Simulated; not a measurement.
# Pd5I2Al, a composed functional: a self-consistent calculation at fixed positions

Program: an electronic-structure code (development build), plane waves with its own PAW datasets. The cell is strained, with displaced atoms. It was generated, and needn't be a real material.

## Input

Lengths are in Å, energies in eV and positions fractional. Keys for the starting density, mixing and convergence are left out.

```yaml
crystal:
  lattice:
    - [0.001675, 4.060624, 0.001004]
    - [4.058501, 0.001675, -0.002822]
    - [2.036899, 2.028727, -9.792092]
  atoms:
    - { symbol: Pd, position: [0.006341, 0.030043, 0.998644] }
    - { symbol: I, position: [0.163299, 0.17772, 0.640291] }
    - { symbol: I, position: [0.823283, 0.822728, 0.358286] }
    - { symbol: Pd, position: [0.58438, 0.080967, 0.814287] }
    - { symbol: Pd, position: [0.08457, 0.580307, 0.829576] }
    - { symbol: Pd, position: [0.393009, 0.89708, 0.171561] }
    - { symbol: Pd, position: [0.914539, 0.398718, 0.172845] }
    - { symbol: Al, position: [0.48577, 0.504437, 0.998757] }
kpoints:
  mp_grid: { grid: [5, 5, 2], shift: [0.5, 0.5, 0.5] }
magnetization:
  spin_polarized: false
scf:
  occupations: { method: methfessel_paxton, width: 0.2346 }
  lower_state_search: "off"
hamiltonian:
  pseudopotentials: { kind: paw }
  xc: { exchange: { slater: 0.41, b88: 0.59 }, correlation: vwn5 }
basis:
  ecutwfc: 420
```

## Result

- Free energy: -50343.6451 eV per cell, -6292.9556 eV per atom (its zero depends on the PAW datasets)
- Energy extrapolated to zero smearing: -50343.6455 eV per cell
- Valence electrons: 127
- k-points at the start of the run: 25
- Spin: not polarised

Electrons near each atom are the smooth valence density's integral over a sphere (radii in Å: Pd 1.40, I 1.40, Al 1.40). The spheres may overlap, only waves up to 11 Å⁻¹ are summed, and the values aren't ionic charges.

| Atom | Electrons |
|---|---|
| Pd 1 | 17.58 |
| I 2 | 15.18 |
| I 3 | 15.17 |
| Pd 4 | 17.45 |
| Pd 5 | 17.48 |
| Pd 6 | 17.47 |
| Pd 7 | 17.48 |
| Al 8 | 2.26 |

Long-wave Fourier components of the smooth valence density, as its integral over the cell times exp(-iG·r), in electrons:

| h k l | d, Å | Re | Im |
|---|---|---|---|
| 0 0 1 | 9.791 | 30.7 | 0.61 |
| 0 0 2 | 4.896 | -24.2 | -1.18 |
| 1 0 0 | 3.976 | 25.6 | -1.74 |
| 1 0 1 | 3.976 | 21.7 | -3.03 |
| 0 1 1 | 3.975 | 22.1 | -1.17 |
| 0 1 0 | 3.973 | 23.2 | -2.51 |
| 0 1 2 | 3.449 | -11.9 | -2.72 |
| 1 0 -1 | 3.449 | -7.17 | -1.44 |
| 1 0 2 | 3.447 | -8.84 | -1.18 |
| 0 1 -1 | 3.445 | -11.4 | -2.31 |
| 0 0 3 | 3.264 | -16.5 | -2.09 |
| 1 1 1 | 2.872 | -13.9 | -7.07 |
| 1 -1 0 | 2.869 | -14.1 | 3.96 |
| 0 1 3 | 2.820 | 25.4 | -4.96 |

This state isn't known to be the ground state.
